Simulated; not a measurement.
# CSn, LDA: a self-consistent calculation at fixed positions

Program: an electronic-structure code (development build), plane waves with its own PAW datasets. The cell is a known structure type with other elements put in, then strained and with its atoms displaced. It was generated, and needn't be a real material.

## Input

Lengths are in Å, energies in eV and positions fractional. Keys for the starting density, mixing and convergence are left out.

```yaml
crystal:
  lattice:
    - [-0.015428, 2.674697, 2.680841]
    - [2.668369, -0.010678, 2.676092]
    - [2.664624, 2.666202, -0.006933]
  atoms:
    - { symbol: C, position: [0.026815, 0.986537, 0.991198] }
    - { symbol: Sn, position: [0.495563, 0.526035, 0.491954] }
kpoints:
  mp_grid: { grid: [6, 6, 6], shift: [0.0, 0.0, 0.5] }
magnetization:
  spin_polarized: false
scf:
  occupations: { method: fermi_dirac }
  lower_state_search: "off"
hamiltonian:
  pseudopotentials: { kind: paw }
  xc: lda
basis:
  ecutwfc: 420
```

## Result

- Free energy: -6118.7464 eV per cell, -3059.3732 eV per atom (its zero depends on the PAW datasets)
- Energy extrapolated to zero smearing: -6118.7202 eV per cell
- Valence electrons: 18
- k-points at the start of the run: 108
- Spin: not polarised

Electrons near each atom are the smooth valence density's integral over a sphere (radii in Å: C 1.06, Sn 1.40). The spheres may overlap, only waves up to 11 Å⁻¹ are summed, and the values aren't ionic charges.

| Atom | Electrons |
|---|---|
| C 1 | 3.25 |
| Sn 2 | 12.01 |

Long-wave Fourier components of the smooth valence density, as its integral over the cell times exp(-iG·r), in electrons:

| h k l | d, Å | Re | Im |
|---|---|---|---|
| 1 0 0 | 3.103 | -5.97 | -0.63 |
| 0 1 0 | 3.095 | -5.83 | 1.55 |
| 0 0 1 | 3.089 | -5.93 | -0.29 |
| 1 1 1 | 3.079 | -5.88 | 0.64 |
| 1 1 0 | 2.682 | 9.19 | -1.15 |
| 1 0 1 | 2.676 | 9.21 | 0.35 |
| 0 1 1 | 2.674 | 9.17 | -0.55 |
| 1 -1 0 | 1.898 | 5.66 | 0.70 |
| 1 0 -1 | 1.898 | 5.74 | -0.31 |
| 0 1 -1 | 1.895 | 5.64 | -1.01 |
| 2 1 1 | 1.893 | 5.73 | -0.45 |
| 1 2 1 | 1.889 | 5.59 | -1.14 |
| 1 1 2 | 1.885 | 5.69 | -0.14 |
| 2 1 0 | 1.619 | -3.27 | 0.26 |

This state isn't known to be the ground state.
